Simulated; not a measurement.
# Y4Ni4, PBE: a self-consistent calculation at fixed positions

Program: an electronic-structure code (development build), plane waves with its own PAW datasets. The cell matches entry 2310247 of the Crystallography Open Database, at 0.960 times its volume per atom.

## Input

Lengths are in Å, energies in eV and positions fractional. Keys for the starting density, mixing and convergence are left out.

```yaml
crystal:
  lattice:
    - [4.05888817, 0.0, 0.0]
    - [-0.00614654, 7.04435138, 0.0]
    - [0.0, 0.0, 5.42730769]
  atoms:
    - { symbol: "Y", position: [0.249, 0.181, 0.132] }
    - { symbol: "Y", position: [0.751, 0.319, 0.632] }
    - { symbol: "Y", position: [0.751, 0.819, 0.868] }
    - { symbol: "Y", position: [0.249, 0.681, 0.368] }
    - { symbol: Ni, position: [0.245, 0.037, 0.622], spin: 2, spin_axis: [0.21768, -0.36092, 0.90684] }
    - { symbol: Ni, position: [0.755, 0.463, 0.122], spin: 2, spin_axis: [0.17419, -0.75548, -0.63159] }
    - { symbol: Ni, position: [0.755, 0.963, 0.378], spin: 2, spin_axis: [0.89949, -0.27875, 0.33649] }
    - { symbol: Ni, position: [0.245, 0.537, 0.878], spin: 2, spin_axis: [-0.11671, -0.29382, 0.94871] }
kpoints:
  mp_grid: { grid: [5, 3, 4], shift: [0.0, 0.5, 0.0] }
magnetization:
  noncollinear: true
  spin_orbit: false
scf:
  occupations: { method: fermi_dirac }
hamiltonian:
  pseudopotentials: { kind: paw }
  xc: pbe
basis:
  ecutwfc: 420
```

## Result

- Free energy: -38757.1004 eV per cell, -4844.6375 eV per atom (its zero depends on the PAW datasets)
- Energy extrapolated to zero smearing: -38756.9992 eV per cell
- Valence electrons: 116
- k-points at the start of the run: 60
- Spin: spinor wavefunctions, with every site's spin moment under 0.01 μB

Electrons near each atom are the smooth valence density's integral over a sphere (radii in Å: Y 1.40, Ni 1.38). The spheres may overlap, only waves up to 11 Å⁻¹ are summed, and the values aren't ionic charges.

| Atom | Electrons |
|---|---|
| Y 1 | 8.95 |
| Y 2 | 8.95 |
| Y 3 | 8.95 |
| Y 4 | 8.95 |
| Ni 5 | 17.72 |
| Ni 6 | 17.72 |
| Ni 7 | 17.72 |
| Ni 8 | 17.72 |

Long-wave Fourier components of the smooth valence density, as its integral over the cell times exp(-iG·r), in electrons:

| h k l | d, Å | Re | Im |
|---|---|---|---|
| 0 1 1 | 4.299 | -35.4 | 0.00 |
| 0 1 -1 | 4.299 | -35.4 | 0.00 |
| 1 0 0 | 4.059 | 2.12 | 0.00 |
| 0 2 0 | 3.522 | 36.2 | 0.00 |
| 1 0 1 | 3.250 | 22.4 | 0.00 |
| 1 0 -1 | 3.250 | -22.4 | 0.00 |
| 0 2 1 | 2.954 | 5.30 | 0.00 |
| 0 2 -1 | 2.954 | -5.30 | 0.00 |
| 1 -1 1 | 2.952 | 2.52 | 0.00 |
| 1 -1 -1 | 2.952 | 2.52 | 0.00 |
| 1 1 1 | 2.951 | -4.83 | 0.00 |
| 1 1 -1 | 2.951 | -4.83 | 0.00 |
| 0 0 2 | 2.714 | 0.11 | 0.00 |
| 1 -2 0 | 2.661 | 38.1 | 0.00 |

This state isn't known to be the ground state.
